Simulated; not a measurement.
# Be15O16, PBE +U: a self-consistent calculation at fixed positions

Program: an electronic-structure code (development build), plane waves with its own PAW datasets. The cell is a slab in vacuum. It was generated, and needn't be a real material.

## Input

Lengths are in Å, energies in eV and positions fractional. Keys for the starting density, mixing and convergence are left out.

```yaml
crystal:
  lattice:
    - [10.66883785, 0.0, 0.0]
    - [-5.33441892, 9.2394846, 0.0]
    - [0.0, 0.0, 12.0]
  atoms:
    - { symbol: Be, position: [0.0, 0.25, 0.5] }
    - { symbol: Be, position: [0.0, 0.5, 0.5] }
    - { symbol: Be, position: [0.0, 0.75, 0.5] }
    - { symbol: Be, position: [0.25, 0.0, 0.5] }
    - { symbol: Be, position: [0.25, 0.25, 0.5] }
    - { symbol: Be, position: [0.25, 0.5, 0.5] }
    - { symbol: Be, position: [0.25, 0.75, 0.5] }
    - { symbol: Be, position: [0.5, 0.0, 0.5] }
    - { symbol: Be, position: [0.5, 0.25, 0.5] }
    - { symbol: Be, position: [0.5, 0.5, 0.5] }
    - { symbol: Be, position: [0.5, 0.75, 0.5] }
    - { symbol: Be, position: [0.74526582, 0.005012237, 0.5] }
    - { symbol: Be, position: [0.75, 0.25, 0.5] }
    - { symbol: Be, position: [0.75, 0.5, 0.5] }
    - { symbol: Be, position: [0.74526582, 0.740253583, 0.5] }
    - { symbol: O, position: [0.084903358, 0.169806715, 0.5] }
    - { symbol: O, position: [0.083333333, 0.416666667, 0.5] }
    - { symbol: O, position: [0.083333333, 0.666666667, 0.5] }
    - { symbol: O, position: [0.084903358, 0.915096642, 0.5] }
    - { symbol: O, position: [0.333333333, 0.166666667, 0.5] }
    - { symbol: O, position: [0.333333333, 0.416666667, 0.5] }
    - { symbol: O, position: [0.333333333, 0.666666667, 0.5] }
    - { symbol: O, position: [0.333333333, 0.916666667, 0.5] }
    - { symbol: O, position: [0.583333333, 0.166666667, 0.5] }
    - { symbol: O, position: [0.583333333, 0.416666667, 0.5] }
    - { symbol: O, position: [0.583333333, 0.666666667, 0.5] }
    - { symbol: O, position: [0.583333333, 0.916666667, 0.5] }
    - { symbol: O, position: [0.833333333, 0.166666667, 0.5] }
    - { symbol: O, position: [0.833333333, 0.416666667, 0.5] }
    - { symbol: O, position: [0.833333333, 0.666666667, 0.5] }
    - { symbol: O, position: [0.830193285, 0.915096642, 0.5], spin: 1.0 }
kpoints:
  mp_grid: { grid: [2, 2, 1], shift: [0.0, 0.0, 0.0] }
magnetization:
  spin_polarized: true
scf:
  occupations: { method: fermi_dirac, width: 0.0662 }
hamiltonian:
  pseudopotentials: { kind: paw }
  xc: pbe
  hubbard:
    projectors: all-electron-ortho-atomic
    sites: [{ species: O, l: p, u_eff: 5.11 }]
basis:
  ecutwfc: 420
total_charge: -1
```

## Result

- Free energy: -10493.2819 eV per cell, -338.4930 eV per atom (its zero depends on the PAW datasets)
- Energy extrapolated to zero smearing: -10493.2814 eV per cell
- Valence electrons: 127
- k-points at the start of the run: 3
- Spin: collinear
- Total spin moment of the cell: about 1.0 μB

Electrons near each atom are the smooth valence density's integral over a sphere (radii in Å: Be 1.31, O 0.95). The spheres may overlap, only waves up to 11 Å⁻¹ are summed, and the values aren't ionic charges. The spin moments are the program's own, from other spheres that don't overlap.

| Atom | Electrons | Spin moment, μB |
|---|---|---|
| Be 1 | 4.83 | 0.00 |
| Be 2 | 4.76 | 0.00 |
| Be 3 | 4.83 | 0.00 |
| Be 4 | 4.82 | 0.00 |
| Be 5 | 4.82 | 0.00 |
| Be 6 | 4.74 | 0.00 |
| Be 7 | 4.74 | 0.00 |
| Be 8 | 4.75 | 0.00 |
| Be 9 | 4.76 | 0.00 |
| Be 10 | 4.75 | 0.00 |
| Be 11 | 4.74 | 0.00 |
| Be 12 | 4.80 | 0.00 |
| Be 13 | 4.76 | 0.00 |
| Be 14 | 4.76 | 0.00 |
| Be 15 | 4.80 | 0.00 |
| O 16 | 5.84 | 0.04 |
| O 17 | 5.98 | 0.00 |
| O 18 | 5.98 | 0.00 |
| O 19 | 5.84 | 0.04 |
| O 20 | 5.98 | 0.00 |
| O 21 | 5.98 | 0.00 |
| O 22 | 5.98 | 0.00 |
| O 23 | 5.98 | 0.00 |
| O 24 | 5.98 | 0.00 |
| O 25 | 5.98 | 0.00 |
| O 26 | 6.00 | 0.01 |
| O 27 | 6.00 | 0.01 |
| O 28 | 6.00 | 0.00 |
| O 29 | 5.98 | 0.00 |
| O 30 | 6.00 | 0.00 |
| O 31 | 5.53 | 0.63 |

Long-wave Fourier components of the smooth valence density, as its integral over the cell times exp(-iG·r), in electrons:

| h k l | d, Å | Re | Im |
|---|---|---|---|
| 0 0 1 | 12.000 | -123 | 0.00 |
| 1 0 0 | 9.239 | -1.34 | -0.48 |
| 0 1 0 | 9.239 | -1.56 | -0.20 |
| 1 -1 0 | 9.239 | -1.56 | -0.20 |
| 1 0 1 | 7.321 | 1.32 | 0.44 |
| 1 0 -1 | 7.321 | 1.32 | 0.44 |
| 0 1 1 | 7.321 | 1.52 | 0.19 |
| 0 1 -1 | 7.321 | 1.52 | 0.19 |
| 1 -1 1 | 7.321 | 1.52 | 0.19 |
| 1 -1 -1 | 7.321 | 1.52 | 0.19 |
| 0 0 2 | 6.000 | 112 | 0.00 |
| 1 1 0 | 5.334 | -1.19 | -0.42 |
| 2 -1 0 | 5.334 | -1.19 | -0.42 |
| 1 -2 0 | 5.334 | -1.82 | 0.00 |

This state isn't known to be the ground state.
